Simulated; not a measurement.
# SLi2, PBE: a self-consistent calculation at fixed positions

Program: an electronic-structure code (development build), plane waves with its own PAW datasets. The cell is a known structure type with other elements put in, then strained and with its atoms displaced. It was generated, and needn't be a real material.

## Input

Lengths are in Å, energies in eV and positions fractional. Keys for the starting density, mixing and convergence are left out.

```yaml
crystal:
  lattice:
    - [-0.036774, 2.818742, 2.925453]
    - [2.876555, 0.005015, 2.883664]
    - [2.952692, 2.85309, -0.071122]
  atoms:
    - { symbol: S, position: [0.021441, 0.955532, 0.991987] }
    - { symbol: Li, position: [0.203379, 0.294682, 0.235546] }
    - { symbol: Li, position: [0.782344, 0.74388, 0.740545] }
kpoints:
  mp_grid: { grid: [5, 5, 5], shift: [0.0, 0.5, 0.0] }
magnetization:
  spin_polarized: false
scf:
  occupations: { method: fermi_dirac }
  lower_state_search: "off"
hamiltonian:
  pseudopotentials: { kind: paw }
  xc: pbe
basis:
  ecutwfc: 420
```

## Result

- Free energy: -1315.2888 eV per cell, -438.4296 eV per atom (its zero depends on the PAW datasets)
- Energy extrapolated to zero smearing: -1315.2888 eV per cell
- Valence electrons: 12
- k-points at the start of the run: 63
- Spin: not polarised

Electrons near each atom are the smooth valence density's integral over a sphere (radii in Å: S 1.32, Li 1.40). The spheres may overlap, only waves up to 11 Å⁻¹ are summed, and the values aren't ionic charges.

| Atom | Electrons |
|---|---|
| S 1 | 5.40 |
| Li 2 | 2.92 |
| Li 3 | 2.84 |

Long-wave Fourier components of the smooth valence density, as its integral over the cell times exp(-iG·r), in electrons:

| h k l | d, Å | Re | Im |
|---|---|---|---|
| 0 0 1 | 3.418 | 3.40 | 0.17 |
| 1 0 0 | 3.364 | 4.19 | -0.40 |
| 1 1 1 | 3.311 | 2.71 | 0.64 |
| 0 1 0 | 3.303 | 2.41 | 0.99 |
| 1 1 0 | 2.938 | -1.06 | 0.67 |
| 0 1 1 | 2.931 | -1.17 | 1.03 |
| 1 0 1 | 2.833 | -1.05 | -0.63 |
| 1 0 -1 | 2.116 | 4.00 | -0.27 |
| 1 1 2 | 2.051 | 3.82 | 0.43 |
| 0 1 -1 | 2.050 | 3.73 | -0.38 |
| 1 2 1 | 2.037 | 3.67 | 0.00 |
| 2 1 1 | 2.030 | 3.65 | 0.18 |
| 1 -1 0 | 2.024 | 3.46 | 0.13 |
| 1 1 -1 | 1.791 | 0.55 | 0.03 |

This state isn't known to be the ground state.
